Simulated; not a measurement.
# NaAlO2B2H2Sr, r2SCAN: a self-consistent calculation at fixed positions

Program: an electronic-structure code (development build), plane waves with its own PAW datasets. The cell is a stack of two films. It was generated, and needn't be a real material.

## Input

Lengths are in Å, energies in eV and positions fractional. Keys for the starting density, mixing and convergence are left out.

```yaml
crystal:
  lattice:
    - [6.078408, 0.103295, -0.094747]
    - [-0.306317, 3.451348, 0.049351]
    - [-0.078168, 0.06381, 4.920781]
  atoms:
    - { symbol: Na, position: [0.271833, 0.39407, 0.10326] }
    - { symbol: Al, position: [0.715042, 0.172013, 0.265449] }
    - { symbol: O, position: [0.905405, 0.794536, 0.190229] }
    - { symbol: O, position: [0.604031, 0.071838, 0.024003] }
    - { symbol: B, position: [0.820777, 0.408795, 0.639655] }
    - { symbol: B, position: [0.160271, 0.463435, 0.65635] }
    - { symbol: H, position: [0.800809, 0.043076, 0.628858] }
    - { symbol: H, position: [0.164192, 0.778946, 0.60942] }
    - { symbol: Sr, position: [0.489047, 0.923016, 0.660575] }
kpoints:
  mp_grid: { grid: [3, 5, 4], shift: [0.5, 0.5, 0.5] }
magnetization:
  spin_polarized: false
scf:
  occupations: { method: fermi_dirac }
  lower_state_search: "off"
hamiltonian:
  pseudopotentials: { kind: paw }
  xc: r2scan
basis:
  ecutwfc: 500
```

## Result

- Free energy: -7056.6406 eV per cell, -784.0712 eV per atom (its zero depends on the PAW datasets)
- Energy extrapolated to zero smearing: -7056.6159 eV per cell
- Valence electrons: 42
- k-points at the start of the run: 30
- Spin: not polarised

Electrons near each atom are the smooth valence density's integral over a sphere (radii in Å: Na 1.40, Al 1.40, O 0.95, B 1.15, H 0.66, Sr 1.40). The spheres may overlap, only waves up to 11 Å⁻¹ are summed, and the values aren't ionic charges.

| Atom | Electrons |
|---|---|
| Na 1 | 8.38 |
| Al 2 | 5.01 |
| O 3 | 5.56 |
| O 4 | 6.04 |
| B 5 | 2.73 |
| B 6 | 2.86 |
| H 7 | 0.82 |
| H 8 | 0.91 |
| Sr 9 | 8.79 |

Long-wave Fourier components of the smooth valence density, as its integral over the cell times exp(-iG·r), in electrons:

| h k l | d, Å | Re | Im |
|---|---|---|---|
| 1 0 0 | 6.062 | -6.04 | 0.21 |
| 0 0 1 | 4.918 | 5.60 | -1.10 |
| 1 0 -1 | 3.875 | -1.71 | 4.19 |
| 1 0 1 | 3.765 | -1.40 | -7.30 |
| 0 1 0 | 3.455 | 3.39 | -0.66 |
| 1 -1 0 | 3.098 | -3.10 | 5.41 |
| 2 0 0 | 3.031 | -1.56 | 1.50 |
| 1 1 0 | 2.914 | -9.96 | 12.4 |
| 0 1 1 | 2.863 | -1.28 | -1.25 |
| 0 1 -1 | 2.793 | -0.53 | -7.63 |
| 1 -1 -1 | 2.668 | 5.49 | 11.4 |
| 2 0 -1 | 2.615 | -7.24 | -5.42 |
| 1 -1 1 | 2.576 | 2.12 | -6.56 |
| 2 0 1 | 2.547 | -0.25 | 2.68 |

This state isn't known to be the ground state.
